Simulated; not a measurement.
# Hg6Se4Bi4, PBE: a self-consistent calculation at fixed positions

Program: an electronic-structure code (development build), plane waves with its own PAW datasets. The cell is a known structure type with other elements put in, at an estimated volume. It was generated, and needn't be a real material.

## Input

Lengths are in Å, energies in eV and positions fractional. Keys for the starting density, mixing and convergence are left out.

```yaml
crystal:
  lattice:
    - [-4.580685, 4.580685, 4.580685]
    - [4.580685, -4.580685, 4.580685]
    - [4.580685, 4.580685, -4.580685]
  atoms:
    - { symbol: Hg, position: [0.25, 0.5529, 0.3029] }
    - { symbol: Hg, position: [0.75, 0.9471, 0.1971] }
    - { symbol: Hg, position: [0.3029, 0.25, 0.5529] }
    - { symbol: Hg, position: [0.1971, 0.75, 0.9471] }
    - { symbol: Hg, position: [0.5529, 0.3029, 0.25] }
    - { symbol: Hg, position: [0.9471, 0.1971, 0.75] }
    - { symbol: Se, position: [0.5356, 0.5356, 0.5356] }
    - { symbol: Se, position: [0.5, 0.0, 0.9644] }
    - { symbol: Se, position: [0.9644, 0.5, 0.0] }
    - { symbol: Se, position: [0.0, 0.9644, 0.5] }
    - { symbol: Bi, position: [0.0202, 0.0202, 0.0202] }
    - { symbol: Bi, position: [0.5, 0.0, 0.4798] }
    - { symbol: Bi, position: [0.4798, 0.5, 0.0] }
    - { symbol: Bi, position: [0.0, 0.4798, 0.5] }
kpoints:
  mp_grid: { grid: [3, 3, 3], shift: [0.5, 0.5, 0.5] }
magnetization:
  spin_polarized: false
scf:
  occupations: { method: fermi_dirac, width: 0.0899 }
  lower_state_search: "off"
hamiltonian:
  pseudopotentials: { kind: paw }
  xc: pbe
basis:
  ecutwfc: 420
```

## Result

- Free energy: -154337.1820 eV per cell, -11024.0844 eV per atom (its zero depends on the PAW datasets)
- Energy extrapolated to zero smearing: -154337.0020 eV per cell
- Valence electrons: 244
- k-points at the start of the run: 4
- Spin: not polarised

Electrons near each atom are the smooth valence density's integral over a sphere (radii in Å: Hg 1.40, Se 1.40, Bi 1.40). The spheres may overlap, only waves up to 11 Å⁻¹ are summed, and the values aren't ionic charges.

| Atom | Electrons |
|---|---|
| Hg 1 | 18.75 |
| Hg 2 | 18.75 |
| Hg 3 | 18.75 |
| Hg 4 | 18.75 |
| Hg 5 | 18.75 |
| Hg 6 | 18.75 |
| Se 7 | 15.13 |
| Se 8 | 15.13 |
| Se 9 | 15.13 |
| Se 10 | 15.13 |
| Bi 11 | 12.79 |
| Bi 12 | 12.79 |
| Bi 13 | 12.79 |
| Bi 14 | 12.79 |

Long-wave Fourier components of the smooth valence density, as its integral over the cell times exp(-iG·r), in electrons:

| h k l | d, Å | Re | Im |
|---|---|---|---|
| 0 0 1 | 6.478 | 0.00 | -18.9 |
| 0 1 0 | 6.478 | 0.00 | -18.9 |
| 0 1 -1 | 6.478 | 0.00 | 18.9 |
| 1 0 0 | 6.478 | 0.00 | -18.9 |
| 1 0 -1 | 6.478 | 0.00 | -18.9 |
| 1 -1 0 | 6.478 | 0.00 | 18.9 |
| 1 1 -1 | 4.581 | -33.2 | 0.00 |
| 1 -1 1 | 4.581 | -33.2 | 0.00 |
| 1 -1 -1 | 4.581 | -33.2 | 0.00 |
| 0 1 1 | 3.740 | 16.4 | 29.3 |
| 0 1 -2 | 3.740 | 16.4 | 29.3 |
| 0 2 -1 | 3.740 | -16.4 | 29.3 |
| 1 0 1 | 3.740 | 16.4 | 29.3 |
| 1 0 -2 | 3.740 | -16.4 | -29.3 |

This state isn't known to be the ground state.
